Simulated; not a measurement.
# LaP, a composed functional: a self-consistent calculation at fixed positions

Program: an electronic-structure code (development build), plane waves with its own PAW datasets. The system is an isolated atom, molecule or cluster in a periodic box.

## Input

Lengths are in Å, energies in eV and positions fractional. Keys for the starting density, mixing and convergence are left out.

```yaml
crystal:
  lattice:
    - [12.148918, 0.0, 0.0]
    - [0.0, 12.364603, 0.0]
    - [0.0, 0.0, 13.619298]
  atoms:
    - { symbol: La, position: [0.245556, 0.098332, 0.07237] }
    - { symbol: P, position: [0.232969, 0.902211, 0.253671] }
kpoints:
  mp_grid: { grid: [1, 1, 1], shift: [0.0, 0.0, 0.0] }
magnetization:
  spin_polarized: false
scf:
  occupations: { method: methfessel_paxton, width: 0.0364 }
  lower_state_search: "off"
hamiltonian:
  pseudopotentials: { kind: paw }
  xc: { exchange: r2scan, correlation: pbe }
basis:
  ecutwfc: 500
```

## Result

- Free energy: -7015.9458 eV per cell, -3507.9729 eV per atom (its zero depends on the PAW datasets)
- Energy extrapolated to zero smearing: -7015.9458 eV per cell
- Valence electrons: 16
- k-points at the start of the run: 1
- Spin: not polarised

Electrons near each atom are the smooth valence density's integral over a sphere (radii in Å: La 1.40, P 1.39). The spheres may overlap, only waves up to 11 Å⁻¹ are summed, and the values aren't ionic charges.

| Atom | Electrons |
|---|---|
| La 1 | 8.15 |
| P 2 | 3.85 |

Long-wave Fourier components of the smooth valence density, as its integral over the cell times exp(-iG·r), in electrons:

| h k l | d, Å | Re | Im |
|---|---|---|---|
| 0 0 1 | 13.619 | 8.67 | -9.67 |
| 0 1 0 | 12.365 | 12.2 | -2.54 |
| 1 0 0 | 12.149 | 0.83 | -14.9 |
| 0 1 1 | 9.155 | 7.17 | -12.2 |
| 0 1 -1 | 9.155 | 6.02 | 2.76 |
| 1 0 1 | 9.066 | -8.73 | -8.81 |
| 1 0 -1 | 9.066 | 9.18 | -7.52 |
| 1 1 0 | 8.666 | -1.84 | -11.2 |
| 1 -1 0 | 8.666 | 3.12 | -11.5 |
| 1 1 1 | 7.311 | -11.0 | -7.31 |
| 1 1 -1 | 7.311 | 2.43 | -5.38 |
| 1 -1 1 | 7.311 | -2.49 | -6.14 |
| 1 -1 -1 | 7.311 | 11.8 | -6.07 |
| 0 0 2 | 6.810 | 0.63 | -6.52 |

This state isn't known to be the ground state.
